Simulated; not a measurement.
# C2SH4, r2SCAN: a self-consistent calculation at fixed positions

Program: an electronic-structure code (development build), plane waves with its own PAW datasets. The system is an isolated atom, molecule or cluster in a periodic box.

## Input

Lengths are in Å, energies in eV and positions fractional. Keys for the starting density, mixing and convergence are left out.

```yaml
crystal:
  lattice:
    - [14.05739, 0.0, 0.0]
    - [0.0, 13.647031, 0.0]
    - [0.0, 0.0, 13.72296]
  atoms:
    - { symbol: C, position: [0.445322732, 0.540544218, 0.53247725] }
    - { symbol: C, position: [0.519034628, 0.491665148, 0.466034659] }
    - { symbol: S, position: [0.597237383, 0.560518531, 0.412578011] }
    - { symbol: H, position: [0.402833186, 0.482520377, 0.566690058] }
    - { symbol: H, position: [0.481112449, 0.580478275, 0.587421989] }
    - { symbol: H, position: [0.402762617, 0.585126523, 0.4918376] }
    - { symbol: H, position: [0.518183005, 0.414873477, 0.451259735] }
kpoints:
  mp_grid: { grid: [1, 1, 1], shift: [0.0, 0.0, 0.0] }
magnetization:
  spin_polarized: false
scf:
  occupations: { method: cold, width: 0.0338 }
  lower_state_search: "off"
hamiltonian:
  pseudopotentials: { kind: paw }
  xc: r2scan
basis:
  ecutwfc: 500
```

## Result

- Free energy: -1472.3669 eV per cell, -210.3381 eV per atom (its zero depends on the PAW datasets)
- Energy extrapolated to zero smearing: -1472.3669 eV per cell
- Valence electrons: 18
- k-points at the start of the run: 1
- Spin: not polarised

Electrons near each atom are the smooth valence density's integral over a sphere (radii in Å: C 1.06, S 1.32, H 0.66). The spheres may overlap, only waves up to 11 Å⁻¹ are summed, and the values aren't ionic charges.

| Atom | Electrons |
|---|---|
| C 1 | 4.74 |
| C 2 | 4.35 |
| S 3 | 5.62 |
| H 4 | 0.87 |
| H 5 | 0.91 |
| H 6 | 0.96 |
| H 7 | 0.90 |

Long-wave Fourier components of the smooth valence density, as its integral over the cell times exp(-iG·r), in electrons:

| h k l | d, Å | Re | Im |
|---|---|---|---|
| 1 0 0 | 14.057 | -15.8 | 1.48 |
| 0 0 1 | 13.723 | -16.1 | -2.57 |
| 0 1 0 | 13.647 | -16.5 | 3.35 |
| 1 0 1 | 9.820 | 16.6 | 1.06 |
| 1 0 -1 | 9.820 | 11.9 | -2.98 |
| 1 1 0 | 9.792 | 14.0 | -4.01 |
| 1 -1 0 | 9.792 | 15.0 | 1.50 |
| 0 1 1 | 9.677 | 15.4 | -0.60 |
| 0 1 -1 | 9.677 | 14.3 | -5.17 |
| 1 1 1 | 7.971 | -15.2 | 2.01 |
| 1 1 -1 | 7.971 | -10.3 | 4.34 |
| 1 -1 1 | 7.971 | -15.3 | -4.00 |
| 1 -1 -1 | 7.971 | -11.6 | 0.84 |
| 2 0 0 | 7.029 | 10.4 | -1.81 |

This state isn't known to be the ground state.
